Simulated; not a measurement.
# Tb2Cu2Sb4, PBE: a self-consistent calculation at fixed positions

Program: an electronic-structure code (development build), plane waves with its own PAW datasets. The cell is strained, with displaced atoms. It was generated, and needn't be a real material.

## Input

Lengths are in Å, energies in eV and positions fractional. Keys for the starting density, mixing and convergence are left out.

```yaml
crystal:
  lattice:
    - [4.363088, -0.034988, 0.001127]
    - [-0.034988, 4.058012, 0.057321]
    - [0.002618, 0.133164, 10.118363]
  atoms:
    - { symbol: Tb, position: [0.25937, 0.260731, 0.752507], spin: 6.0 }
    - { symbol: Tb, position: [0.761029, 0.764619, 0.252632], spin: -6.0 }
    - { symbol: Cu, position: [0.736403, 0.246427, 0.004288], spin: 1.0 }
    - { symbol: Cu, position: [0.237685, 0.758124, 0.014303], spin: -1.0 }
    - { symbol: Sb, position: [0.766274, 0.250219, 0.5013] }
    - { symbol: Sb, position: [0.258469, 0.72378, 0.507101] }
    - { symbol: Sb, position: [0.235248, 0.248081, 0.161131] }
    - { symbol: Sb, position: [0.735776, 0.717337, 0.840449] }
kpoints:
  mp_grid: { grid: [4, 5, 2], shift: [0.5, 0.5, 0.5] }
magnetization:
  spin_polarized: true
scf:
  occupations: { method: cold, width: 0.1052 }
hamiltonian:
  pseudopotentials: { kind: paw }
  xc: pbe
basis:
  ecutwfc: 420
```

## Result

- Free energy: -59080.1136 eV per cell, -7385.0142 eV per atom (its zero depends on the PAW datasets)
- Energy extrapolated to zero smearing: -59080.1191 eV per cell
- Valence electrons: 136
- k-points at the start of the run: 20
- Spin: collinear
- Total spin moment of the cell: about 0.0 μB

Electrons near each atom are the smooth valence density's integral over a sphere (radii in Å: Tb 1.40, Cu 1.40, Sb 1.40). The spheres may overlap, only waves up to 11 Å⁻¹ are summed, and the values aren't ionic charges. The spin moments are the program's own, from other spheres that don't overlap.

| Atom | Electrons | Spin moment, μB |
|---|---|---|
| Tb 1 | 16.78 | 5.82 |
| Tb 2 | 16.78 | -5.80 |
| Cu 3 | 18.59 | 0.00 |
| Cu 4 | 18.61 | 0.00 |
| Sb 5 | 13.19 | 0.01 |
| Sb 6 | 13.20 | 0.00 |
| Sb 7 | 13.39 | 0.01 |
| Sb 8 | 13.30 | 0.00 |

Long-wave Fourier components of the smooth valence density, as its integral over the cell times exp(-iG·r), in electrons:

| h k l | d, Å | Re | Im |
|---|---|---|---|
| 0 0 1 | 10.116 | 23.7 | -1.48 |
| 0 0 2 | 5.058 | 16.8 | -4.16 |
| 1 0 0 | 4.363 | 0.61 | -0.06 |
| 0 1 0 | 4.056 | -2.37 | -0.42 |
| 1 0 1 | 4.007 | 8.04 | -3.84 |
| 1 0 -1 | 4.005 | -9.40 | 3.31 |
| 0 1 1 | 3.801 | 11.6 | -4.65 |
| 0 1 -1 | 3.730 | -7.93 | 3.84 |
| 0 0 3 | 3.372 | -8.59 | -3.52 |
| 1 0 2 | 3.305 | -19.7 | -1.31 |
| 1 0 -2 | 3.302 | 20.1 | 2.10 |
| 0 1 2 | 3.207 | -14.2 | -1.97 |
| 0 1 -2 | 3.123 | 13.9 | 1.69 |
| 1 -1 0 | 2.996 | -5.85 | 0.08 |

This state isn't known to be the ground state. An open f shell has many self-consistent states, and a run often ends in a higher one.
